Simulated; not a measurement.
# YV2O8K3, PBE: a self-consistent calculation at fixed positions

Program: an electronic-structure code (development build), plane waves with its own PAW datasets. The cell is strained, with displaced atoms. It was generated, and needn't be a real material.

## Input

Lengths are in Å, energies in eV and positions fractional. Keys for the starting density, mixing and convergence are left out.

```yaml
crystal:
  lattice:
    - [5.8340542, -0.04203979, -0.08376002]
    - [-2.95343464, 5.1571076, 0.05533463]
    - [-0.10851723, 0.02012809, 7.54261937]
  atoms:
    - { symbol: "Y", position: [0.01518732, 0.02032701, 0.51426642] }
    - { symbol: V, position: [0.65762646, 0.33502488, 0.74290046] }
    - { symbol: V, position: [0.33772235, 0.67608361, 0.25976674] }
    - { symbol: O, position: [0.67083554, 0.32998166, 0.95656492] }
    - { symbol: O, position: [0.33098578, 0.67415322, 0.04812875] }
    - { symbol: O, position: [0.33292539, 0.16594806, 0.68892023] }
    - { symbol: O, position: [0.85553463, 0.17714681, 0.65722985] }
    - { symbol: O, position: [0.84259538, 0.67432224, 0.67005373] }
    - { symbol: O, position: [0.1662305, 0.34630632, 0.33105133] }
    - { symbol: O, position: [0.17798225, 0.84016666, 0.33439293] }
    - { symbol: O, position: [0.68117321, 0.85315674, 0.34317292] }
    - { symbol: K, position: [0.66887247, 0.34251942, 0.29957411] }
    - { symbol: K, position: [0.32655739, 0.6682582, 0.70398712] }
    - { symbol: K, position: [0.01131734, 0.00521835, 0.99313505] }
kpoints:
  mp_grid: { grid: [4, 4, 3], shift: [0.0, 0.5, 0.5] }
magnetization:
  spin_polarized: false
scf:
  occupations: { method: cold, width: 0.0534 }
  lower_state_search: "off"
hamiltonian:
  pseudopotentials: { kind: paw }
  xc: pbe
basis:
  ecutwfc: 420
```

## Result

- Free energy: -18840.8445 eV per cell, -1345.7746 eV per atom (its zero depends on the PAW datasets)
- Energy extrapolated to zero smearing: -18840.8445 eV per cell
- Valence electrons: 112
- k-points at the start of the run: 24
- Spin: not polarised

Electrons near each atom are the smooth valence density's integral over a sphere (radii in Å: Y 1.40, V 1.40, O 0.95, K 1.40). The spheres may overlap, only waves up to 11 Å⁻¹ are summed, and the values aren't ionic charges.

| Atom | Electrons |
|---|---|
| Y 1 | 9.64 |
| V 2 | 14.48 |
| V 3 | 14.64 |
| O 4 | 5.73 |
| O 5 | 5.76 |
| O 6 | 5.82 |
| O 7 | 5.71 |
| O 8 | 5.70 |
| O 9 | 5.72 |
| O 10 | 5.71 |
| O 11 | 5.70 |
| K 12 | 7.86 |
| K 13 | 7.86 |
| K 14 | 7.80 |

Long-wave Fourier components of the smooth valence density, as its integral over the cell times exp(-iG·r), in electrons:

| h k l | d, Å | Re | Im |
|---|---|---|---|
| 0 0 1 | 7.540 | -13.5 | 1.40 |
| 0 1 0 | 5.136 | -1.76 | -0.81 |
| 1 -1 0 | 5.103 | -3.21 | -0.24 |
| 1 0 0 | 5.041 | -1.70 | -2.01 |
| 1 -1 -1 | 4.281 | -23.7 | -4.33 |
| 0 1 1 | 4.255 | 11.4 | 0.67 |
| 0 1 -1 | 4.235 | -23.1 | -0.28 |
| 1 0 -1 | 4.235 | 8.93 | -1.74 |
| 1 -1 1 | 4.173 | 11.7 | 0.64 |
| 1 0 1 | 4.148 | -22.3 | 0.84 |
| 0 0 2 | 3.770 | -23.2 | 0.63 |
| 1 -1 -2 | 3.073 | 14.2 | 2.44 |
| 1 0 -2 | 3.052 | 18.4 | 3.27 |
| 0 1 2 | 3.046 | 17.8 | -0.50 |

This state isn't known to be the ground state.
